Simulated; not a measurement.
# Li8Se16Ga8, a composed functional: a self-consistent calculation at fixed positions

Program: an electronic-structure code (development build), plane waves with its own PAW datasets. The cell is strained, with displaced atoms. It was generated, and needn't be a real material.

## Input

Lengths are in Å, energies in eV and positions fractional. Keys for the starting density, mixing and convergence are left out.

```yaml
crystal:
  lattice:
    - [6.798738, -0.003256, -0.008206]
    - [-0.011774, 8.158453, 6.490873]
    - [-0.003924, -8.177596, 6.515001]
  atoms:
    - { symbol: Li, position: [0.399472, 0.002943, 0.109927] }
    - { symbol: Li, position: [0.406959, 0.491212, 0.618652] }
    - { symbol: Li, position: [0.593874, 0.368572, 0.238139] }
    - { symbol: Li, position: [0.592026, 0.880339, 0.747341] }
    - { symbol: Li, position: [0.096394, 0.492269, 0.108302] }
    - { symbol: Li, position: [0.090195, 0.999519, 0.614288] }
    - { symbol: Li, position: [0.897473, 0.873109, 0.250108] }
    - { symbol: Li, position: [0.924522, 0.374803, 0.746903] }
    - { symbol: Se, position: [0.903567, 0.074743, 0.433488] }
    - { symbol: Se, position: [0.901969, 0.568443, 0.934064] }
    - { symbol: Se, position: [0.097375, 0.677455, 0.317093] }
    - { symbol: Se, position: [0.101216, 0.185253, 0.835628] }
    - { symbol: Se, position: [0.594365, 0.561831, 0.438786] }
    - { symbol: Se, position: [0.598025, 0.068445, 0.938599] }
    - { symbol: Se, position: [0.401934, 0.194371, 0.320615] }
    - { symbol: Se, position: [0.37883, 0.677408, 0.812567] }
    - { symbol: Se, position: [0.071346, 0.943523, 0.065421] }
    - { symbol: Se, position: [0.068259, 0.429117, 0.546888] }
    - { symbol: Se, position: [0.945169, 0.310866, 0.187064] }
    - { symbol: Se, position: [0.938584, 0.803686, 0.681863] }
    - { symbol: Se, position: [0.441671, 0.426626, 0.046978] }
    - { symbol: Se, position: [0.416888, 0.938145, 0.559901] }
    - { symbol: Se, position: [0.56171, 0.789771, 0.184565] }
    - { symbol: Se, position: [0.573891, 0.302807, 0.682686] }
    - { symbol: Ga, position: [0.075981, 0.247985, 0.368982] }
    - { symbol: Ga, position: [0.068456, 0.752648, 0.881834] }
    - { symbol: Ga, position: [0.928416, 0.620675, 0.497986] }
    - { symbol: Ga, position: [0.939344, 0.127974, 0.007789] }
    - { symbol: Ga, position: [0.424091, 0.745805, 0.368462] }
    - { symbol: Ga, position: [0.427734, 0.241976, 0.867847] }
    - { symbol: Ga, position: [0.572102, 0.132336, 0.507467] }
    - { symbol: Ga, position: [0.554556, 0.62156, 0.988864] }
kpoints:
  mp_grid: { grid: [3, 2, 2], shift: [0.5, 0.5, 0.5] }
magnetization:
  spin_polarized: false
scf:
  occupations: { method: fermi_dirac }
  lower_state_search: "off"
hamiltonian:
  pseudopotentials: { kind: paw }
  xc: { exchange: { slater: 0.62, rpw86: 0.38 }, correlation: lyp }
basis:
  ecutwfc: 420
```

## Result

- Free energy: -117927.6542 eV per cell, -3685.2392 eV per atom (its zero depends on the PAW datasets)
- Energy extrapolated to zero smearing: -117927.6542 eV per cell
- Valence electrons: 384
- k-points at the start of the run: 6
- Spin: not polarised

Electrons near each atom are the smooth valence density's integral over a sphere (radii in Å: Li 1.40, Se 1.40, Ga 1.40). The spheres may overlap, only waves up to 11 Å⁻¹ are summed, and the values aren't ionic charges.

| Atom | Electrons |
|---|---|
| Li 1 | 2.89 |
| Li 2 | 2.92 |
| Li 3 | 2.87 |
| Li 4 | 2.80 |
| Li 5 | 2.88 |
| Li 6 | 2.88 |
| Li 7 | 2.81 |
| Li 8 | 2.81 |
| Se 9 | 15.12 |
| Se 10 | 15.09 |
| Se 11 | 15.11 |
| Se 12 | 15.18 |
| Se 13 | 15.06 |
| Se 14 | 15.10 |
| Se 15 | 15.12 |
| Se 16 | 15.14 |
| Se 17 | 15.13 |
| Se 18 | 15.17 |
| Se 19 | 15.17 |
| Se 20 | 15.09 |
| Se 21 | 15.16 |
| Se 22 | 15.06 |
| Se 23 | 15.17 |
| Se 24 | 15.18 |
| Ga 25 | 12.37 |
| Ga 26 | 12.23 |
| Ga 27 | 12.22 |
| Ga 28 | 12.33 |
| Ga 29 | 12.21 |
| Ga 30 | 12.30 |
| Ga 31 | 12.25 |
| Ga 32 | 12.20 |

Long-wave Fourier components of the smooth valence density, as the integral over the cell of the density times exp(-iG·r), in electrons:

| h k l | d, Å | Re | Im |
|---|---|---|---|
| 0 0 1 | 10.190 | 0.93 | -1.14 |
| 0 1 0 | 10.160 | -3.80 | -5.22 |
| 0 1 -1 | 8.168 | 3.07 | -1.19 |
| 1 0 0 | 6.799 | 2.06 | -7.21 |
| 0 1 1 | 6.503 | 0.77 | 1.22 |
| 1 0 -1 | 5.659 | 0.68 | 2.23 |
| 1 -1 0 | 5.657 | 0.26 | -2.52 |
| 1 0 1 | 5.652 | 0.08 | -5.71 |
| 1 1 0 | 5.644 | 3.49 | -0.75 |
| 1 -1 1 | 5.228 | 62.3 | -2.13 |
| 1 1 -1 | 5.223 | 59.5 | -2.21 |
| 0 0 2 | 5.095 | 43.6 | 41.0 |
| 0 2 0 | 5.080 | -42.5 | -44.7 |
| 0 1 -2 | 5.028 | -1.59 | 0.47 |

This state isn't known to be the ground state.
